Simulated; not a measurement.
# Cd2I4, PBE: a self-consistent calculation at fixed positions

Program: an electronic-structure code (development build), plane waves with its own PAW datasets. The cell is strained, with displaced atoms. It was generated, and needn't be a real material.

## Input

Lengths are in Å, energies in eV and positions fractional. Keys for the starting density, mixing and convergence are left out.

```yaml
crystal:
  lattice:
    - [6.43573, 3.772846, -0.120866]
    - [-2.118152, 3.725923, 0.002183]
    - [-0.099434, -0.053334, 7.036102]
  atoms:
    - { symbol: Cd, position: [0.993527, 0.014343, 0.002837] }
    - { symbol: Cd, position: [0.486638, 0.525203, 0.969915] }
    - { symbol: I, position: [0.175568, 0.473531, 0.247657] }
    - { symbol: I, position: [0.659272, 0.995755, 0.242795] }
    - { symbol: I, position: [0.343921, 0.988395, 0.782777] }
    - { symbol: I, position: [0.813327, 0.466771, 0.746626] }
kpoints:
  mp_grid: { grid: [3, 4, 3], shift: [0.0, 0.5, 0.5] }
magnetization:
  spin_polarized: false
scf:
  occupations: { method: fermi_dirac }
  lower_state_search: "off"
hamiltonian:
  pseudopotentials: { kind: paw }
  xc: pbe
basis:
  ecutwfc: 420
```

## Result

- Free energy: -46563.5665 eV per cell, -7760.5944 eV per atom (its zero depends on the PAW datasets)
- Energy extrapolated to zero smearing: -46563.5665 eV per cell
- Valence electrons: 108
- k-points at the start of the run: 18
- Spin: not polarised

Electrons near each atom are the smooth valence density's integral over a sphere (radii in Å: Cd 1.40, I 1.40). The spheres may overlap, only waves up to 11 Å⁻¹ are summed, and the values aren't ionic charges.

| Atom | Electrons |
|---|---|
| Cd 1 | 18.53 |
| Cd 2 | 18.69 |
| I 3 | 15.08 |
| I 4 | 15.08 |
| I 5 | 15.18 |
| I 6 | 15.08 |

Long-wave Fourier components of the smooth valence density, as its integral over the cell times exp(-iG·r), in electrons:

| h k l | d, Å | Re | Im |
|---|---|---|---|
| 1 0 0 | 7.457 | -3.92 | -0.11 |
| 0 0 1 | 7.033 | 39.9 | 2.69 |
| 1 0 -1 | 5.201 | 0.34 | 1.43 |
| 1 0 1 | 5.036 | -3.56 | -7.39 |
| 0 1 0 | 4.285 | 0.57 | -2.43 |
| 1 1 0 | 3.737 | 8.37 | -4.48 |
| 2 0 0 | 3.728 | 5.15 | 2.87 |
| 1 -1 0 | 3.694 | 5.92 | 7.98 |
| 0 1 1 | 3.662 | 2.86 | -2.05 |
| 0 1 -1 | 3.658 | 3.88 | 4.39 |
| 0 0 2 | 3.517 | -16.3 | 7.64 |
| 2 0 -1 | 3.339 | 64.2 | 3.11 |
| 1 1 -1 | 3.321 | -11.5 | -10.7 |
| 1 -1 -1 | 3.294 | -10.5 | 5.84 |

This state isn't known to be the ground state.
